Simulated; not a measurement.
# Sm2Ni4, r2SCAN: a self-consistent calculation at fixed positions

Program: an electronic-structure code (development build), plane waves with its own PAW datasets. The cell is a known structure type with other elements put in, then strained and with its atoms displaced. It was generated, and needn't be a real material.

## Input

Lengths are in Å, energies in eV and positions fractional. Keys for the starting density, mixing and convergence are left out.

```yaml
crystal:
  lattice:
    - [-0.152909, 3.613205, 3.619534]
    - [3.776736, -0.072732, 3.539358]
    - [3.722928, 3.479221, -0.018925]
  atoms:
    - { symbol: Sm, position: [0.980372, 0.994949, 0.015838] }
    - { symbol: Sm, position: [0.251423, 0.248246, 0.244965] }
    - { symbol: Ni, position: [0.629691, 0.623023, 0.624821] }
    - { symbol: Ni, position: [0.106801, 0.628344, 0.631498] }
    - { symbol: Ni, position: [0.619929, 0.631409, 0.127796] }
    - { symbol: Ni, position: [0.61298, 0.115914, 0.635892] }
kpoints:
  mp_grid: { grid: [4, 4, 4], shift: [0.0, 0.5, 0.5] }
magnetization:
  spin_polarized: false
scf:
  occupations: { method: fermi_dirac }
  lower_state_search: standard
hamiltonian:
  pseudopotentials: { kind: paw }
  xc: r2scan
basis:
  ecutwfc: 500
```

## Result

- Free energy: -39888.9397 eV per cell, -6648.1566 eV per atom (its zero depends on the PAW datasets)
- Energy extrapolated to zero smearing: -39888.7137 eV per cell
- Valence electrons: 104
- k-points at the start of the run: 32
- Spin: not polarised

Electrons near each atom are the smooth valence density's integral over a sphere (radii in Å: Sm 1.40, Ni 1.38). The spheres may overlap, only waves up to 11 Å⁻¹ are summed, and the values aren't ionic charges.

| Atom | Electrons |
|---|---|
| Sm 1 | 13.86 |
| Sm 2 | 13.84 |
| Ni 3 | 17.70 |
| Ni 4 | 17.64 |
| Ni 5 | 17.68 |
| Ni 6 | 17.66 |

Long-wave Fourier components of the smooth valence density, as its integral over the cell times exp(-iG·r), in electrons:

| h k l | d, Å | Re | Im |
|---|---|---|---|
| 1 0 0 | 4.365 | -10.4 | 12.5 |
| 0 1 0 | 4.240 | -9.37 | 12.2 |
| 0 0 1 | 4.160 | -9.35 | 10.5 |
| 1 1 1 | 4.137 | -9.87 | -11.2 |
| 0 1 1 | 3.821 | 0.31 | -1.17 |
| 1 1 0 | 3.588 | -3.83 | 1.35 |
| 1 0 1 | 3.578 | -1.60 | -0.03 |
| 1 -1 0 | 2.687 | 15.4 | -1.03 |
| 1 0 -1 | 2.650 | 15.0 | 0.20 |
| 1 2 1 | 2.582 | 14.7 | -0.94 |
| 2 1 1 | 2.554 | 14.4 | 1.76 |
| 1 1 2 | 2.542 | 14.4 | 0.98 |
| 0 1 -1 | 2.514 | 14.3 | -0.10 |
| 1 -1 -1 | 2.334 | 19.9 | 27.5 |

This state isn't known to be the ground state.
